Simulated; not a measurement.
# ErN, PBE with spin-orbit coupling: a self-consistent calculation at fixed positions

Program: an electronic-structure code (development build), plane waves with its own PAW datasets. The cell is a known structure type with other elements put in, then strained and with its atoms displaced. It was generated, and needn't be a real material.

## Input

Lengths are in Å, energies in eV and positions fractional. Keys for the starting density, mixing and convergence are left out.

```yaml
crystal:
  lattice:
    - [0.072789, 2.295343, 2.331511]
    - [2.506256, 0.011771, 2.392529]
    - [2.493957, 2.344062, 0.024069]
  atoms:
    - { symbol: Er, position: [0.965703, 0.033229, 0.992545], spin: 3, spin_axis: [0.72865, 0.68485, 0.00703] }
    - { symbol: "N", position: [0.517726, 0.48497, 0.501088] }
kpoints:
  mp_grid: { grid: [7, 6, 7], shift: [0.0, 0.5, 0.0] }
magnetization:
  noncollinear: true
  spin_orbit: true
scf:
  occupations: { method: fermi_dirac }
hamiltonian:
  pseudopotentials: { kind: paw_fr }
  xc: pbe
basis:
  ecutwfc: 420
```

## Result

- Free energy: -12488.1912 eV per cell, -6244.0956 eV per atom (its zero depends on the PAW datasets)
- Energy extrapolated to zero smearing: -12488.1743 eV per cell
- Valence electrons: 27
- k-points at the start of the run: 294
- Spin: spinor wavefunctions
- Total spin moment of the cell: about (2.3, 1.0, -0.8) μB

Electrons near each atom are the smooth valence density's integral over a sphere (radii in Å: Er 1.40, N 1.02). The spheres may overlap, only waves up to 11 Å⁻¹ are summed, and the values aren't ionic charges. The spin moments are the program's own, under a smooth weight round each atom that overlaps its neighbours', so an atom can show some of a neighbour's spin and they needn't add up to the total.

| Atom | Electrons | Spin moment (x, y, z), μB |
|---|---|---|
| Er 1 | 20.21 | 2.21, 0.91, -0.70 |
| N 2 | 4.91 | 0.12, 0.05, -0.04 |

Long-wave Fourier components of the smooth valence density, as its integral over the cell times exp(-iG·r), in electrons:

| h k l | d, Å | Re | Im |
|---|---|---|---|
| 1 1 1 | 2.779 | 10.4 | 0.81 |
| 0 1 0 | 2.763 | 10.1 | -3.14 |
| 0 0 1 | 2.746 | 10.3 | 0.66 |
| 1 0 0 | 2.671 | 9.87 | 3.20 |
| 0 1 1 | 2.462 | 15.2 | -1.74 |
| 1 1 0 | 2.349 | 14.7 | 0.03 |
| 1 0 1 | 2.313 | 14.0 | 2.69 |
| 1 2 1 | 1.730 | 9.73 | -1.19 |
| 1 1 2 | 1.708 | 9.56 | 0.75 |
| 1 0 -1 | 1.670 | 9.15 | 1.19 |
| 1 -1 0 | 1.665 | 8.49 | 2.94 |
| 0 1 -1 | 1.662 | 8.90 | -1.83 |
| 2 1 1 | 1.635 | 8.62 | 1.84 |
| 1 2 2 | 1.493 | 5.51 | -0.78 |

This state isn't known to be the ground state. An open f shell has many self-consistent states, and a run often ends in a higher one.
